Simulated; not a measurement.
# FeO, PBE: a self-consistent calculation at fixed positions

Program: an electronic-structure code (development build), plane waves with its own PAW datasets. The cell is a known structure type with other elements put in, at an estimated volume. It was generated, and needn't be a real material.

## Input

Lengths are in Å, energies in eV and positions fractional. Keys for the starting density, mixing and convergence are left out.

```yaml
crystal:
  lattice:
    - [0.0, 1.982229, 1.982229]
    - [1.982229, 0.0, 1.982229]
    - [1.982229, 1.982229, 0.0]
  atoms:
    - { symbol: Fe, position: [0.0, 0.0, 0.0] }
    - { symbol: O, position: [0.5, 0.5, 0.5] }
kpoints:
  mp_grid: { grid: [8, 8, 8], shift: [0.0, 0.0, 0.0] }
magnetization:
  spin_polarized: false
scf:
  occupations: { method: fermi_dirac }
  lower_state_search: "off"
hamiltonian:
  pseudopotentials: { kind: paw }
  xc: pbe
basis:
  ecutwfc: 420
```

## Result

- Free energy: -5045.9164 eV per cell, -2522.9582 eV per atom (its zero depends on the PAW datasets)
- Energy extrapolated to zero smearing: -5045.8492 eV per cell
- Valence electrons: 22
- k-points at the start of the run: 29
- Spin: not polarised

Electrons near each atom are the smooth valence density's integral over a sphere (radii in Å: Fe 1.40, O 0.95). The spheres may overlap, only waves up to 11 Å⁻¹ are summed, and the values aren't ionic charges.

| Atom | Electrons |
|---|---|
| Fe 1 | 16.71 |
| O 2 | 5.83 |

Long-wave Fourier components of the smooth valence density, as its integral over the cell times exp(-iG·r), in electrons:

| h k l | d, Å | Re | Im |
|---|---|---|---|
| 0 1 0 | 2.289 | 6.03 | 0.00 |
| 1 0 0 | 2.289 | 6.03 | 0.00 |
| 1 1 1 | 2.289 | 6.03 | 0.00 |
| 0 0 1 | 2.289 | 6.03 | 0.00 |
| 0 1 1 | 1.982 | 11.3 | 0.00 |
| 1 0 1 | 1.982 | 11.3 | 0.00 |
| 1 1 0 | 1.982 | 11.3 | 0.00 |
| 1 1 2 | 1.402 | 6.93 | 0.00 |
| 1 2 1 | 1.402 | 6.93 | 0.00 |
| 1 -1 0 | 1.402 | 6.93 | 0.00 |
| 2 1 1 | 1.402 | 6.93 | 0.00 |
| 0 1 -1 | 1.402 | 6.93 | 0.00 |
| 1 0 -1 | 1.402 | 6.93 | 0.00 |
| 0 2 1 | 1.195 | 2.95 | 0.00 |

This state isn't known to be the ground state.
